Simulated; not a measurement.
# F12Sb2BaO, PBE: a self-consistent calculation at fixed positions

Program: an electronic-structure code (development build), plane waves with its own PAW datasets. The cell is a crystal's, with a point defect. It was generated, and needn't be a real material.

## Input

Lengths are in Å, energies in eV and positions fractional. Keys for the starting density, mixing and convergence are left out.

```yaml
crystal:
  lattice:
    - [4.896641, 0.099938, -0.012402]
    - [-2.176507, 4.538627, -0.009915]
    - [-1.624433, -3.301223, 7.927603]
  atoms:
    - { symbol: F, position: [0.298464, 0.877745, 0.528216] }
    - { symbol: Sb, position: [0.888105, 0.605384, 0.390022] }
    - { symbol: Sb, position: [0.575667, 0.236307, 0.890762] }
    - { symbol: F, position: [0.146541, 0.977165, 0.764379] }
    - { symbol: F, position: [0.796484, 0.867205, 0.507332] }
    - { symbol: F, position: [0.475177, 0.500138, 0.014291] }
    - { symbol: F, position: [0.641591, 0.45807, 0.786082] }
    - { symbol: F, position: [0.676254, 0.017159, 0.773398] }
    - { symbol: F, position: [0.9916, 0.376336, 0.270771] }
    - { symbol: F, position: [0.48697, 0.342653, 0.278181] }
    - { symbol: F, position: [0.523896, 0.050516, 0.018044] }
    - { symbol: F, position: [0.944688, 0.854012, 0.2844] }
    - { symbol: F, position: [0.972392, 0.487703, 0.008541] }
    - { symbol: Ba, position: [0.971383, 0.975702, 0.01705] }
    - { symbol: F, position: [0.830762, 0.399829, 0.516803] }
    - { symbol: O, position: [0.234515, 0.356505, 0.608417] }
kpoints:
  mp_grid: { grid: [4, 4, 3], shift: [0.0, 0.5, 0.5] }
magnetization:
  spin_polarized: false
scf:
  occupations: { method: fermi_dirac }
  lower_state_search: "off"
hamiltonian:
  pseudopotentials: { kind: paw }
  xc: pbe
basis:
  ecutwfc: 420
```

## Result

- Free energy: -29166.4843 eV per cell, -1822.9053 eV per atom (its zero depends on the PAW datasets)
- Energy extrapolated to zero smearing: -29166.3565 eV per cell
- Valence electrons: 130
- k-points at the start of the run: 24
- Spin: not polarised

Electrons near each atom are the smooth valence density's integral over a sphere (radii in Å: F 0.96, Sb 1.40, Ba 1.40, O 0.95). The spheres may overlap, only waves up to 11 Å⁻¹ are summed, and the values aren't ionic charges.

| Atom | Electrons |
|---|---|
| F 1 | 6.84 |
| Sb 2 | 17.44 |
| Sb 3 | 18.50 |
| F 4 | 6.83 |
| F 5 | 6.90 |
| F 6 | 6.89 |
| F 7 | 7.07 |
| F 8 | 7.06 |
| F 9 | 7.00 |
| F 10 | 6.92 |
| F 11 | 7.06 |
| F 12 | 6.94 |
| F 13 | 6.97 |
| Ba 14 | 7.63 |
| F 15 | 6.89 |
| O 16 | 5.17 |

Long-wave Fourier components of the smooth valence density, as its integral over the cell times exp(-iG·r), in electrons:

| h k l | d, Å | Re | Im |
|---|---|---|---|
| 0 0 1 | 7.912 | 3.11 | 3.22 |
| 0 1 -1 | 4.522 | -3.87 | -32.4 |
| 1 0 -1 | 4.377 | -21.3 | 19.4 |
| 0 1 0 | 4.230 | -5.81 | -10.4 |
| 1 0 0 | 4.183 | 4.31 | 21.5 |
| 1 -1 0 | 4.171 | -3.66 | -29.4 |
| 0 0 2 | 3.956 | 11.5 | 19.3 |
| 1 -1 1 | 3.742 | -2.75 | -2.67 |
| 0 1 -2 | 3.680 | -5.08 | 13.1 |
| 1 -1 -1 | 3.640 | -1.30 | 3.91 |
| 1 0 -2 | 3.554 | 17.1 | 3.08 |
| 1 0 1 | 3.260 | -16.9 | -16.9 |
| 0 1 1 | 3.248 | 11.5 | -2.05 |
| 1 -1 2 | 2.920 | 8.46 | -1.60 |

This state isn't known to be the ground state.
